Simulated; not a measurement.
# AuO2Cr, B3LYP: a self-consistent calculation at fixed positions

Program: an electronic-structure code (development build), plane waves with its own PAW datasets. The cell is a known structure type with other elements put in, then strained and with its atoms displaced. It was generated, and needn't be a real material.

## Input

Lengths are in Å, energies in eV and positions fractional. Keys for the starting density, mixing and convergence are left out.

```yaml
crystal:
  lattice:
    - [3.154662, 0.011083, -0.02196]
    - [-1.567733, 2.681041, 0.046134]
    - [-0.048496, -1.713237, 5.839474]
  atoms:
    - { symbol: Au, position: [0.011399, 0.980691, 0.989934], spin: 0.0 }
    - { symbol: O, position: [0.053443, 0.215539, 0.313272], spin: 0.0 }
    - { symbol: O, position: [0.899256, 0.828691, 0.679404], spin: 0.0 }
    - { symbol: Cr, position: [0.467921, 0.970719, 0.508958], spin: 3.0 }
kpoints:
  mp_grid: { grid: [4, 4, 2], shift: [0, 0, 0] }
magnetization:
  spin_polarized: true
scf:
  occupations: { method: fermi_dirac, width: 0.0286 }
hamiltonian:
  pseudopotentials: { kind: paw }
  xc: b3lyp
basis:
  ecutwfc: 420
```

## Result

The hybrid ran on the mesh above. Its free energy and density were then corrected to a 7×7×3 mesh, by adding the change that a BLYP run showed between the two meshes.

- Free energy: -17685.5206 eV per cell, -4421.3802 eV per atom (its zero depends on the PAW datasets)
- Valence electrons: 45
- k-points at the start of the run: 20
- Spin: collinear
- Total spin moment of the cell: about 3.0 μB

Electrons near each atom are the smooth valence density's integral over a sphere (radii in Å: Au 1.40, O 0.95, Cr 1.40). The spheres may overlap, only waves up to 11 Å⁻¹ are summed, and the values aren't ionic charges. The spin moments are the program's own, from other spheres that don't overlap.

| Atom | Electrons | Spin moment, μB |
|---|---|---|
| Au 1 | 18.45 | 0.00 |
| O 2 | 5.77 | -0.02 |
| O 3 | 5.90 | 0.00 |
| Cr 4 | 13.46 | 2.50 |

Long-wave Fourier components of the smooth valence density, as its integral over the cell times exp(-iG·r), in electrons:

| h k l | d, Å | Re | Im |
|---|---|---|---|
| 0 0 1 | 5.861 | -0.20 | 1.60 |
| 0 0 2 | 2.930 | 14.8 | 0.21 |
| 1 0 0 | 2.697 | 9.31 | -1.38 |
| 1 -1 0 | 2.690 | 7.60 | -0.41 |
| 0 1 -1 | 2.645 | 7.77 | -2.39 |
| 1 0 -1 | 2.605 | 18.6 | 0.83 |
| 0 1 0 | 2.588 | 20.9 | 2.37 |
| 1 -1 1 | 2.572 | 20.5 | -0.85 |
| 1 -1 -1 | 2.334 | 9.84 | -3.48 |
| 1 0 1 | 2.320 | 10.8 | 0.08 |
| 0 1 -2 | 2.265 | 9.23 | 3.38 |
| 0 1 1 | 2.162 | -5.92 | 1.36 |
| 1 0 -2 | 2.155 | -5.18 | -4.44 |
| 1 -1 2 | 2.121 | -5.39 | -1.99 |

This state isn't known to be the ground state. A hybrid can settle in a wrong state on a partly filled d or f shell, so these values are doubtful.
